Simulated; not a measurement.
# Na2S4Sb2, PBE: a self-consistent calculation at fixed positions

Program: an electronic-structure code (development build), plane waves with its own PAW datasets. The cell is strained, with displaced atoms. It was generated, and needn't be a real material.

## Input

Lengths are in Å, energies in eV and positions fractional. Keys for the starting density, mixing and convergence are left out.

```yaml
crystal:
  lattice:
    - [5.513714, 0.008726, 0.188136]
    - [0.001986, 5.837942, 0.055028]
    - [-2.395453, -2.682379, 5.568745]
  atoms:
    - { symbol: Na, position: [0.358481, 0.652904, 0.761277] }
    - { symbol: Na, position: [0.582997, 0.373734, 0.242823] }
    - { symbol: S, position: [0.356697, 0.155805, 0.794282] }
    - { symbol: S, position: [0.67338, 0.872939, 0.247727] }
    - { symbol: Sb, position: [0.085971, 0.954799, 0.281267] }
    - { symbol: Sb, position: [0.903356, 0.045935, 0.737222] }
    - { symbol: S, position: [0.107376, 0.352246, 0.276271] }
    - { symbol: S, position: [0.92054, 0.713957, 0.784131] }
kpoints:
  mp_grid: { grid: [4, 4, 3], shift: [0.0, 0.5, 0.0] }
magnetization:
  spin_polarized: false
scf:
  occupations: { method: methfessel_paxton, width: 0.0208 }
  lower_state_search: "off"
hamiltonian:
  pseudopotentials: { kind: paw }
  xc: pbe
basis:
  ecutwfc: 420
```

## Result

- Free energy: -19553.1757 eV per cell, -2444.1470 eV per atom (its zero depends on the PAW datasets)
- Energy extrapolated to zero smearing: -19553.1757 eV per cell
- Valence electrons: 72
- k-points at the start of the run: 24
- Spin: not polarised

Electrons near each atom are the smooth valence density's integral over a sphere (radii in Å: Na 1.40, S 1.32, Sb 1.40). The spheres may overlap, only waves up to 11 Å⁻¹ are summed, and the values aren't ionic charges.

| Atom | Electrons |
|---|---|
| Na 1 | 8.37 |
| Na 2 | 8.35 |
| S 3 | 5.34 |
| S 4 | 5.46 |
| Sb 5 | 13.22 |
| Sb 6 | 13.36 |
| S 7 | 5.39 |
| S 8 | 5.66 |

Long-wave Fourier components of the smooth valence density, as the integral over the cell of the density times exp(-iG·r), in electrons:

| h k l | d, Å | Re | Im |
|---|---|---|---|
| 0 0 1 | 5.672 | -0.85 | -0.03 |
| 0 1 0 | 5.298 | 15.3 | 0.96 |
| 1 0 0 | 5.143 | 11.1 | -1.77 |
| 0 1 -1 | 5.080 | 3.54 | -1.82 |
| 1 0 -1 | 4.763 | -3.61 | -0.93 |
| 1 -1 0 | 4.003 | 17.2 | 0.58 |
| 1 1 -1 | 3.992 | 3.45 | -0.26 |
| 1 1 0 | 3.441 | 20.7 | 4.80 |
| 1 -1 1 | 3.327 | -17.1 | -4.43 |
| 1 0 1 | 3.267 | -2.80 | 1.60 |
| 0 1 1 | 3.250 | -8.28 | 1.94 |
| 1 -1 -1 | 3.217 | 14.7 | 2.47 |
| 1 1 -2 | 3.112 | -21.3 | -3.55 |
| 0 1 -2 | 3.100 | -7.49 | -2.74 |

This state isn't known to be the ground state.
